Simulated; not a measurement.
# Y2C2Br2, PBE: a self-consistent calculation at fixed positions

Program: an electronic-structure code (development build), plane waves with its own PAW datasets. The cell is a known structure type with other elements put in, then strained and with its atoms displaced. It was generated, and needn't be a real material.

## Input

Lengths are in Å, energies in eV and positions fractional. Keys for the starting density, mixing and convergence are left out.

```yaml
crystal:
  lattice:
    - [0.031803, 3.64392, -0.089639]
    - [3.349356, -1.792452, 0.034698]
    - [0.537168, 0.245545, -9.775377]
  atoms:
    - { symbol: "Y", position: [0.13813, 0.287289, 0.864808] }
    - { symbol: "Y", position: [0.845748, 0.706421, 0.136968] }
    - { symbol: C, position: [0.430798, 0.856085, 0.968896] }
    - { symbol: C, position: [0.577123, 0.154112, 0.030666] }
    - { symbol: Br, position: [0.179323, 0.346107, 0.32734] }
    - { symbol: Br, position: [0.835032, 0.666177, 0.667584] }
kpoints:
  mp_grid: { grid: [6, 5, 2], shift: [0.0, 0.0, 0.0] }
magnetization:
  spin_polarized: false
scf:
  occupations: { method: fermi_dirac }
  lower_state_search: "off"
hamiltonian:
  pseudopotentials: { kind: paw }
  xc: pbe
basis:
  ecutwfc: 420
```

## Result

- Free energy: -13771.0304 eV per cell, -2295.1717 eV per atom (its zero depends on the PAW datasets)
- Energy extrapolated to zero smearing: -13771.0095 eV per cell
- Valence electrons: 44
- k-points at the start of the run: 32
- Spin: not polarised

Electrons near each atom are the smooth valence density's integral over a sphere (radii in Å: Y 1.40, C 1.06, Br 1.40). The spheres may overlap, only waves up to 11 Å⁻¹ are summed, and the values aren't ionic charges.

| Atom | Electrons |
|---|---|
| Y 1 | 9.14 |
| Y 2 | 9.17 |
| C 3 | 4.66 |
| C 4 | 4.67 |
| Br 5 | 6.16 |
| Br 6 | 6.14 |

Long-wave Fourier components of the smooth valence density, as its integral over the cell times exp(-iG·r), in electrons:

| h k l | d, Å | Re | Im |
|---|---|---|---|
| 0 0 1 | 9.765 | 14.5 | -0.16 |
| 0 0 2 | 4.882 | -1.34 | -0.15 |
| 0 1 0 | 3.359 | -3.70 | -0.01 |
| 0 0 3 | 3.255 | 1.33 | 0.50 |
| 0 1 1 | 3.234 | 5.21 | 0.11 |
| 1 0 0 | 3.220 | 5.31 | 0.33 |
| 1 -1 0 | 3.181 | 5.53 | 0.16 |
| 1 0 1 | 3.125 | 0.89 | 0.78 |
| 0 1 -1 | 3.122 | -0.05 | -0.71 |
| 1 -1 1 | 3.039 | -3.65 | -0.07 |
| 1 -1 -1 | 3.011 | 1.06 | 0.50 |
| 1 0 -1 | 2.996 | -3.61 | -0.18 |
| 0 1 2 | 2.845 | 15.8 | 0.02 |
| 1 0 2 | 2.780 | 6.28 | 0.31 |

This state isn't known to be the ground state.
